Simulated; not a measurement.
# Ni6Nd3Si6, PBE: a self-consistent calculation at fixed positions

Program: an electronic-structure code (development build), plane waves with its own PAW datasets. The cell is a slab in vacuum. It was generated, and needn't be a real material.

## Input

Lengths are in Å, energies in eV and positions fractional. Keys for the starting density, mixing and convergence are left out.

```yaml
crystal:
  lattice:
    - [4.108603, 0.0, 0.0]
    - [-2.13041, -7.597053, 0.0]
    - [0.0, 0.0, 15.837512]
  atoms:
    - { symbol: Ni, position: [0.284855, 0.601999, 0.034911] }
    - { symbol: Ni, position: [0.541467, 0.01135, 0.20337] }
    - { symbol: Ni, position: [0.76328, 0.427363, 0.370133] }
    - { symbol: Ni, position: [0.930254, 0.807733, 0.121842] }
    - { symbol: Ni, position: [0.174581, 0.232106, 0.283134] }
    - { symbol: Ni, position: [0.379642, 0.640074, 0.441088] }
    - { symbol: Nd, position: [0.127358, 0.209686, 0.076607] }
    - { symbol: Nd, position: [0.352403, 0.606464, 0.243517] }
    - { symbol: Nd, position: [0.566028, 0.033906, 0.403528] }
    - { symbol: Si, position: [0.765899, 0.518153, 0.105378] }
    - { symbol: Si, position: [0.994182, 0.914192, 0.257588] }
    - { symbol: Si, position: [0.240111, 0.334116, 0.425656] }
    - { symbol: Si, position: [0.449575, 0.903907, 0.061555] }
    - { symbol: Si, position: [0.698758, 0.311373, 0.225026] }
    - { symbol: Si, position: [0.939858, 0.730331, 0.384581] }
kpoints:
  mp_grid: { grid: [5, 3, 1], shift: [0.5, 0.0, 0.0] }
magnetization:
  spin_polarized: false
scf:
  occupations: { method: fermi_dirac }
  lower_state_search: "off"
hamiltonian:
  pseudopotentials: { kind: paw }
  xc: pbe
basis:
  ecutwfc: 420
```

## Result

- Free energy: -60847.0142 eV per cell, -4056.4676 eV per atom (its zero depends on the PAW datasets)
- Energy extrapolated to zero smearing: -60845.9899 eV per cell
- Valence electrons: 174
- k-points at the start of the run: 8
- Spin: not polarised

Electrons near each atom are the smooth valence density's integral over a sphere (radii in Å: Ni 1.38, Nd 1.40, Si 1.40). The spheres may overlap, only waves up to 11 Å⁻¹ are summed, and the values aren't ionic charges.

| Atom | Electrons |
|---|---|
| Ni 1 | 17.51 |
| Ni 2 | 17.86 |
| Ni 3 | 17.82 |
| Ni 4 | 17.92 |
| Ni 5 | 17.85 |
| Ni 6 | 17.60 |
| Nd 7 | 11.51 |
| Nd 8 | 11.58 |
| Nd 9 | 11.52 |
| Si 10 | 3.55 |
| Si 11 | 3.60 |
| Si 12 | 3.43 |
| Si 13 | 3.39 |
| Si 14 | 3.64 |
| Si 15 | 3.52 |

Long-wave Fourier components of the smooth valence density, as its integral over the cell times exp(-iG·r), in electrons:

| h k l | d, Å | Re | Im |
|---|---|---|---|
| 0 0 1 | 15.838 | 5.00 | -113 |
| 0 0 2 | 7.919 | -4.15 | 1.82 |
| 0 1 0 | 7.597 | -10.7 | 8.32 |
| 0 1 1 | 6.850 | 6.17 | 8.68 |
| 0 1 -1 | 6.850 | 14.4 | 13.8 |
| 0 1 2 | 5.482 | -3.73 | 1.27 |
| 0 1 -2 | 5.482 | -39.4 | 44.7 |
| 0 0 3 | 5.279 | 7.22 | -38.7 |
| 0 1 3 | 4.335 | -3.49 | -3.31 |
| 0 1 -3 | 4.335 | -46.5 | -37.3 |
| 1 -1 0 | 3.976 | -5.49 | 23.8 |
| 0 0 4 | 3.959 | -5.07 | 2.25 |
| 1 0 0 | 3.956 | -12.5 | -20.8 |
| 1 -1 1 | 3.856 | 17.8 | 3.53 |

This state isn't known to be the ground state.
